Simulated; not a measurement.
# La2NiO4, r2SCAN +U: a self-consistent calculation at fixed positions

Program: an electronic-structure code (development build), plane waves with its own PAW datasets. The cell matches entry 2002192 of the Crystallography Open Database, at 1.008 times its volume per atom.

## Input

Lengths are in Å, energies in eV and positions fractional. Keys for the starting density, mixing and convergence are left out.

```yaml
crystal:
  lattice:
    - [-1.93930821, 1.93930821, 6.33871585]
    - [1.93930821, -1.93930821, 6.33871585]
    - [1.93930821, 1.93930821, -6.33871585]
  atoms:
    - { symbol: La, position: [0.3614, 0.3614, 0.0], spin: 0.6 }
    - { symbol: La, position: [0.6386, 0.6386, 0.0], spin: 0.6 }
    - { symbol: Ni, position: [0.0, 0.0, 0.0], spin: -2.67 }
    - { symbol: O, position: [0.5, 0.0, 0.5], spin: 0.6 }
    - { symbol: O, position: [0.0, 0.5, 0.5], spin: 0.6 }
    - { symbol: O, position: [0.177, 0.177, 0.0], spin: 0.6 }
    - { symbol: O, position: [0.823, 0.823, 0.0], spin: 0.6 }
kpoints:
  mp_grid: { grid: [5, 5, 7], shift: [0.5, 0.5, 0.5] }
magnetization:
  spin_polarized: true
scf:
  occupations: { method: fermi_dirac }
hamiltonian:
  pseudopotentials: { kind: paw }
  xc: r2scan
  hubbard:
    projectors: all-electron-ortho-atomic
    sites: [{ species: Ni, l: d, u_eff: 6.43 }]
basis:
  ecutwfc: 500
```

## Result

- Free energy: -20658.0626 eV per cell, -2951.1518 eV per atom (its zero depends on the PAW datasets)
- Valence electrons: 64
- Spin: collinear
- Total spin moment of the cell: about -2.0 μB

Electrons near each atom are the smooth valence density's integral over a sphere (radii in Å: La 1.40, Ni 1.38, O 0.95). The spheres may overlap, only waves up to 11 Å⁻¹ are summed, and the values aren't ionic charges. The spin moments are the program's own, from other spheres that don't overlap.

| Atom | Electrons | Spin moment, μB |
|---|---|---|
| La 1 | 8.17 | 0.00 |
| La 2 | 8.17 | 0.00 |
| Ni 3 | 18.12 | -1.73 |
| O 4 | 5.80 | -0.06 |
| O 5 | 5.80 | -0.06 |
| O 6 | 5.66 | -0.03 |
| O 7 | 5.66 | -0.03 |

Eigenvalues of the Hubbard occupation matrices (spin up; spin down):

- Ni 3 3d: 0.09 0.14 0.99 0.99 0.99; 0.99 0.99 0.99 0.99 1.00

Long-wave Fourier components of the smooth valence density, as its integral over the cell times exp(-iG·r), in electrons:

| h k l | d, Å | Re | Im |
|---|---|---|---|
| 1 1 -1 | 6.339 | 18.3 | 0.00 |
| 0 1 0 | 3.709 | 12.1 | 0.00 |
| 0 1 -1 | 3.709 | 12.1 | 0.00 |
| 1 0 0 | 3.709 | 12.1 | 0.00 |
| 1 0 -1 | 3.709 | 12.1 | 0.00 |
| 2 2 -2 | 3.169 | 12.6 | 0.00 |
| 1 2 -2 | 2.857 | 10.8 | 0.00 |
| 1 2 -1 | 2.857 | 10.8 | 0.00 |
| 2 1 -2 | 2.857 | 10.8 | 0.00 |
| 2 1 -1 | 2.857 | 10.8 | 0.00 |
| 0 0 1 | 2.743 | 19.7 | 0.00 |
| 1 -1 0 | 2.743 | 19.7 | 0.00 |
| 0 2 -1 | 2.517 | -1.62 | 0.00 |
| 1 1 0 | 2.517 | -1.62 | 0.00 |

This state isn't known to be the ground state.
